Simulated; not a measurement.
# Mn2Cs2C6N6, PBE +U: a self-consistent calculation at fixed positions

Program: an electronic-structure code (development build), plane waves with its own PAW datasets. The cell matches entry 4314775 of the Crystallography Open Database, at 1.038 times its volume per atom.

## Input

Lengths are in Å, energies in eV and positions fractional. Keys for the starting density, mixing and convergence are left out.

```yaml
crystal:
  lattice:
    - [0.0, 5.36979409, 5.36979409]
    - [5.36979409, 0.0, 5.36979409]
    - [5.36979409, 5.36979409, 0.0]
  symmetry: { detect: false, time_reversal: true }
  atoms:
    - { symbol: Mn, position: [0.0, 0.0, 0.0], spin: 4.5 }
    - { symbol: Mn, position: [0.5, 0.5, 0.5], spin: 4.5 }
    - { symbol: Cs, position: [0.25, 0.25, 0.25] }
    - { symbol: Cs, position: [0.75, 0.75, 0.75] }
    - { symbol: C, position: [0.68214, 0.31786, 0.31786] }
    - { symbol: C, position: [0.31786, 0.68214, 0.31786] }
    - { symbol: C, position: [0.31786, 0.68214, 0.68214] }
    - { symbol: C, position: [0.68214, 0.31786, 0.68214] }
    - { symbol: C, position: [0.31786, 0.31786, 0.68214] }
    - { symbol: C, position: [0.68214, 0.68214, 0.31786] }
    - { symbol: "N", position: [0.79359, 0.20641, 0.20641] }
    - { symbol: "N", position: [0.20641, 0.79359, 0.20641] }
    - { symbol: "N", position: [0.20641, 0.79359, 0.79359] }
    - { symbol: "N", position: [0.79359, 0.20641, 0.79359] }
    - { symbol: "N", position: [0.20641, 0.20641, 0.79359] }
    - { symbol: "N", position: [0.79359, 0.79359, 0.20641] }
kpoints:
  mp_grid: { grid: [3, 3, 3], shift: [0.0, 0.0, 0.0] }
magnetization:
  spin_polarized: true
scf:
  occupations: { method: gaussian, width: 0.0222 }
  lower_state_search: standard
hamiltonian:
  pseudopotentials: { kind: paw }
  xc: pbe
  hubbard:
    projectors: all-electron-ortho-atomic
    sites: [{ species: Mn, l: d, u_eff: 5.47 }]
basis:
  ecutwfc: 420
```

## Result

- Free energy: -22945.0302 eV per cell, -1434.0644 eV per atom (its zero depends on the PAW datasets)
- Energy extrapolated to zero smearing: -22945.0302 eV per cell
- Valence electrons: 102
- k-points at the start of the run: 14
- Spin: collinear
- Total spin moment of the cell: about 4.0 μB

Electrons near each atom are the smooth valence density's integral over a sphere (radii in Å: Mn 1.40, Cs 1.40, C 1.06, N 1.02). The spheres may overlap, only waves up to 11 Å⁻¹ are summed, and the values aren't ionic charges. The spin moments are the program's own, from other spheres that don't overlap.

| Atom | Electrons | Spin moment, μB |
|---|---|---|
| Mn 1 | 14.04 | 4.29 |
| Mn 2 | 15.91 | -0.83 |
| Cs 3 | 6.67 | 0.00 |
| Cs 4 | 6.67 | 0.00 |
| C 5 | 4.51 | 0.02 |
| C 6 | 4.51 | 0.02 |
| C 7 | 4.51 | 0.02 |
| C 8 | 4.51 | 0.02 |
| C 9 | 4.51 | 0.02 |
| C 10 | 4.51 | 0.02 |
| N 11 | 5.27 | 0.00 |
| N 12 | 5.27 | 0.00 |
| N 13 | 5.27 | 0.00 |
| N 14 | 5.27 | 0.00 |
| N 15 | 5.27 | 0.00 |
| N 16 | 5.27 | 0.00 |

Long-wave Fourier components of the smooth valence density, as its integral over the cell times exp(-iG·r), in electrons:

| h k l | d, Å | Re | Im |
|---|---|---|---|
| 0 0 1 | 6.200 | -1.40 | 0.00 |
| 0 1 0 | 6.200 | -1.40 | 0.00 |
| 1 0 0 | 6.200 | -1.42 | 0.00 |
| 1 1 1 | 6.200 | -1.40 | 0.00 |
| 0 1 1 | 5.370 | 33.4 | 0.00 |
| 1 0 1 | 5.370 | 33.4 | 0.00 |
| 1 1 0 | 5.370 | 33.4 | 0.00 |
| 0 1 -1 | 3.797 | 24.8 | 0.00 |
| 1 0 -1 | 3.797 | 24.9 | 0.00 |
| 1 1 2 | 3.797 | 24.8 | 0.00 |
| 1 2 1 | 3.797 | 24.8 | 0.00 |
| 1 -1 0 | 3.797 | 24.9 | 0.00 |
| 2 1 1 | 3.797 | 24.9 | 0.00 |
| 0 1 2 | 3.238 | -0.99 | 0.00 |

This state isn't known to be the ground state.
